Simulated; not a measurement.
# Ag2Be4Hg4Se4, r2SCAN: a self-consistent calculation at fixed positions

Program: an electronic-structure code (development build), plane waves with its own PAW datasets. The cell is a stack of two films. It was generated, and needn't be a real material.

## Input

Lengths are in Å, energies in eV and positions fractional. Keys for the starting density, mixing and convergence are left out.

```yaml
crystal:
  lattice:
    - [4.453802, 0.021941, -0.03632]
    - [2.207899, -3.884652, 0.023357]
    - [-0.148758, -0.196352, 17.920215]
  atoms:
    - { symbol: Ag, position: [0.600013, 0.259077, 0.117299] }
    - { symbol: Ag, position: [0.923938, 0.597126, 0.170203] }
    - { symbol: Be, position: [0.108901, 0.747983, 0.04007] }
    - { symbol: Be, position: [0.097578, 0.24275, 0.037509] }
    - { symbol: Be, position: [0.276048, 0.914985, 0.143227] }
    - { symbol: Be, position: [0.603606, 0.744014, 0.037658] }
    - { symbol: Hg, position: [0.000774, 0.217453, 0.294028] }
    - { symbol: Hg, position: [0.344353, 0.543272, 0.482165] }
    - { symbol: Hg, position: [0.654393, 0.896138, 0.670828] }
    - { symbol: Hg, position: [0.990029, 0.211749, 0.864096] }
    - { symbol: Se, position: [0.36316, 0.535314, 0.336109] }
    - { symbol: Se, position: [0.67907, 0.889643, 0.528642] }
    - { symbol: Se, position: [0.989874, 0.225675, 0.719782] }
    - { symbol: Se, position: [0.33988, 0.544451, 0.907404] }
kpoints:
  mp_grid: { grid: [5, 5, 1], shift: [0.0, 0.5, 0.0] }
magnetization:
  spin_polarized: false
scf:
  occupations: { method: fermi_dirac, width: 0.0262 }
  lower_state_search: "off"
hamiltonian:
  pseudopotentials: { kind: paw }
  xc: r2scan
basis:
  ecutwfc: 500
```

## Result

- Free energy: -92803.4822 eV per cell, -6628.8202 eV per atom (its zero depends on the PAW datasets)
- Energy extrapolated to zero smearing: -92803.4802 eV per cell
- Valence electrons: 190
- k-points at the start of the run: 13
- Spin: not polarised

Electrons near each atom are the smooth valence density's integral over a sphere (radii in Å: Ag 1.40, Be 1.31, Hg 1.40, Se 1.40). The spheres may overlap, only waves up to 11 Å⁻¹ are summed, and the values aren't ionic charges.

| Atom | Electrons |
|---|---|
| Ag 1 | 18.23 |
| Ag 2 | 18.19 |
| Be 3 | 1.95 |
| Be 4 | 1.84 |
| Be 5 | 1.79 |
| Be 6 | 1.85 |
| Hg 7 | 18.58 |
| Hg 8 | 18.56 |
| Hg 9 | 18.56 |
| Hg 10 | 18.59 |
| Se 11 | 15.03 |
| Se 12 | 15.03 |
| Se 13 | 15.02 |
| Se 14 | 14.97 |

Long-wave Fourier components of the smooth valence density, as its integral over the cell times exp(-iG·r), in electrons:

| h k l | d, Å | Re | Im |
|---|---|---|---|
| 0 0 1 | 17.915 | -5.15 | -7.46 |
| 0 0 2 | 8.958 | -15.2 | -3.98 |
| 0 0 3 | 5.972 | -18.6 | 6.85 |
| 0 0 4 | 4.479 | -18.2 | 10.7 |
| 0 1 0 | 3.895 | -20.8 | -18.9 |
| 1 0 0 | 3.882 | 7.00 | 6.79 |
| 1 1 0 | 3.850 | 9.83 | 5.93 |
| 0 1 1 | 3.823 | -10.7 | 6.21 |
| 1 0 -1 | 3.814 | 24.5 | -1.18 |
| 0 1 -1 | 3.789 | -8.11 | -52.5 |
| 1 0 1 | 3.775 | 10.4 | 1.94 |
| 1 1 -1 | 3.767 | -4.44 | 0.82 |
| 1 1 1 | 3.762 | 25.3 | -18.1 |
| 0 1 2 | 3.600 | 5.34 | 3.34 |

This state isn't known to be the ground state.
